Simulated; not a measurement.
# CB2LaNi2, a composed functional: a self-consistent calculation at fixed positions

Program: an electronic-structure code (development build), plane waves with its own PAW datasets. The cell is a known structure type with other elements put in, at an estimated volume. It was generated, and needn't be a real material.

## Input

Lengths are in Å, energies in eV and positions fractional. Keys for the starting density, mixing and convergence are left out.

```yaml
crystal:
  lattice:
    - [0.0, 3.585104, 0.0]
    - [3.585104, 0.0, 0.0]
    - [1.792552, 1.792552, -5.279488]
  atoms:
    - { symbol: C, position: [0.0, 0.0, 0.0] }
    - { symbol: B, position: [0.1425, 0.1425, 0.715] }
    - { symbol: B, position: [0.8575, 0.8575, 0.285] }
    - { symbol: La, position: [0.5, 0.5, 0.0] }
    - { symbol: Ni, position: [0.75, 0.25, 0.5] }
    - { symbol: Ni, position: [0.25, 0.75, 0.5] }
kpoints:
  mp_grid: { grid: [5, 5, 4], shift: [0.0, 0.0, 0.0] }
magnetization:
  spin_polarized: false
scf:
  occupations: { method: methfessel_paxton, width: 0.0358 }
  lower_state_search: "off"
hamiltonian:
  pseudopotentials: { kind: paw }
  xc: { exchange: r2scan, correlation: pbe }
basis:
  ecutwfc: 500
```

## Result

- Free energy: -18520.8178 eV per cell, -3086.8030 eV per atom (its zero depends on the PAW datasets)
- Energy extrapolated to zero smearing: -18520.8175 eV per cell
- Valence electrons: 57
- k-points at the start of the run: 33
- Spin: not polarised

Electrons near each atom are the smooth valence density's integral over a sphere (radii in Å: C 1.06, B 1.15, La 1.40, Ni 1.38). The spheres may overlap, only waves up to 11 Å⁻¹ are summed, and the values aren't ionic charges.

| Atom | Electrons |
|---|---|
| C 1 | 4.30 |
| B 2 | 3.36 |
| B 3 | 3.36 |
| La 4 | 8.51 |
| Ni 5 | 18.11 |
| Ni 6 | 18.11 |

Long-wave Fourier components of the smooth valence density, as its integral over the cell times exp(-iG·r), in electrons:

| h k l | d, Å | Re | Im |
|---|---|---|---|
| 0 0 1 | 5.279 | -22.6 | 0.00 |
| 0 1 0 | 3.395 | -0.09 | 0.00 |
| 0 1 1 | 3.395 | -0.09 | 0.00 |
| 1 0 0 | 3.395 | -0.09 | 0.00 |
| 1 0 1 | 3.395 | -0.09 | 0.00 |
| 0 0 2 | 2.640 | 28.8 | 0.00 |
| 1 1 1 | 2.535 | -17.9 | 0.00 |
| 1 -1 0 | 2.535 | -17.9 | 0.00 |
| 0 1 -1 | 2.512 | -2.60 | 0.00 |
| 1 0 -1 | 2.512 | -2.60 | 0.00 |
| 0 1 2 | 2.512 | -2.60 | 0.00 |
| 1 0 2 | 2.512 | -2.60 | 0.00 |
| 1 1 0 | 2.285 | 26.7 | 0.00 |
| 1 1 2 | 2.285 | 26.7 | 0.00 |

This state isn't known to be the ground state.
